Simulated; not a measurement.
# Cu2Zr4, r2SCAN: a self-consistent calculation at fixed positions

Program: an electronic-structure code (development build), plane waves with its own PAW datasets. The cell is a slab in vacuum. It was generated, and needn't be a real material.

## Input

Lengths are in Å, energies in eV and positions fractional. Keys for the starting density, mixing and convergence are left out.

```yaml
crystal:
  lattice:
    - [6.0654, 0.0, 0.0]
    - [-0.127661, -4.593526, 0.0]
    - [0.0, 0.0, 20.49882318]
  atoms:
    - { symbol: Cu, position: [0.064367, 0.278156, 0.44654325], spin: 1.0 }
    - { symbol: Cu, position: [0.24041, 0.753249, 0.55530128], spin: -1.0 }
    - { symbol: Zr, position: [0.336518, 0.751998, 0.41465795] }
    - { symbol: Zr, position: [0.492326, 0.25589, 0.52269722] }
    - { symbol: Zr, position: [0.799557, 0.719348, 0.4801052] }
    - { symbol: Zr, position: [0.957733, 0.255785, 0.58534205] }
kpoints:
  mp_grid: { grid: [3, 4, 1], shift: [0.5, 0.5, 0.0] }
magnetization:
  spin_polarized: true
scf:
  occupations: { method: cold, width: 0.0966 }
hamiltonian:
  pseudopotentials: { kind: paw }
  xc: r2scan
efield:
  axis: 3
  dipole_correction: true
basis:
  ecutwfc: 500
```

## Result

- Free energy: -30035.3347 eV per cell, -5005.8891 eV per atom (its zero depends on the PAW datasets)
- Energy extrapolated to zero smearing: -30035.3391 eV per cell
- Valence electrons: 86
- k-points at the start of the run: 6
- Spin: collinear
- Total spin moment of the cell: about 0.4 μB

Electrons near each atom are the smooth valence density's integral over a sphere (radii in Å: Cu 1.40, Zr 1.40). The spheres may overlap, only waves up to 11 Å⁻¹ are summed, and the values aren't ionic charges. The spin moments are the program's own, from other spheres that don't overlap.

| Atom | Electrons | Spin moment, μB |
|---|---|---|
| Cu 1 | 18.41 | 0.04 |
| Cu 2 | 18.39 | -0.01 |
| Zr 3 | 9.82 | 0.62 |
| Zr 4 | 9.88 | 0.06 |
| Zr 5 | 9.91 | 0.05 |
| Zr 6 | 9.83 | -0.63 |

Long-wave Fourier components of the smooth valence density, as its integral over the cell times exp(-iG·r), in electrons:

| h k l | d, Å | Re | Im |
|---|---|---|---|
| 0 0 1 | 20.499 | -79.2 | 0.41 |
| 0 0 2 | 10.249 | 61.1 | -0.71 |
| 0 0 3 | 6.833 | -37.0 | 0.82 |
| 1 0 0 | 6.063 | 14.8 | -21.4 |
| 1 0 1 | 5.814 | -13.7 | 19.5 |
| 1 0 -1 | 5.814 | -12.9 | 18.9 |
| 1 0 2 | 5.218 | 8.85 | -12.3 |
| 1 0 -2 | 5.218 | 9.32 | -13.9 |
| 0 0 4 | 5.125 | 13.0 | -0.71 |
| 0 1 0 | 4.593 | -4.86 | 0.11 |
| 1 0 3 | 4.535 | -0.87 | 0.70 |
| 1 0 -3 | 4.535 | -5.75 | 8.63 |
| 0 1 1 | 4.482 | 3.77 | 1.01 |
| 0 1 -1 | 4.482 | 5.46 | -1.11 |

This state isn't known to be the ground state.
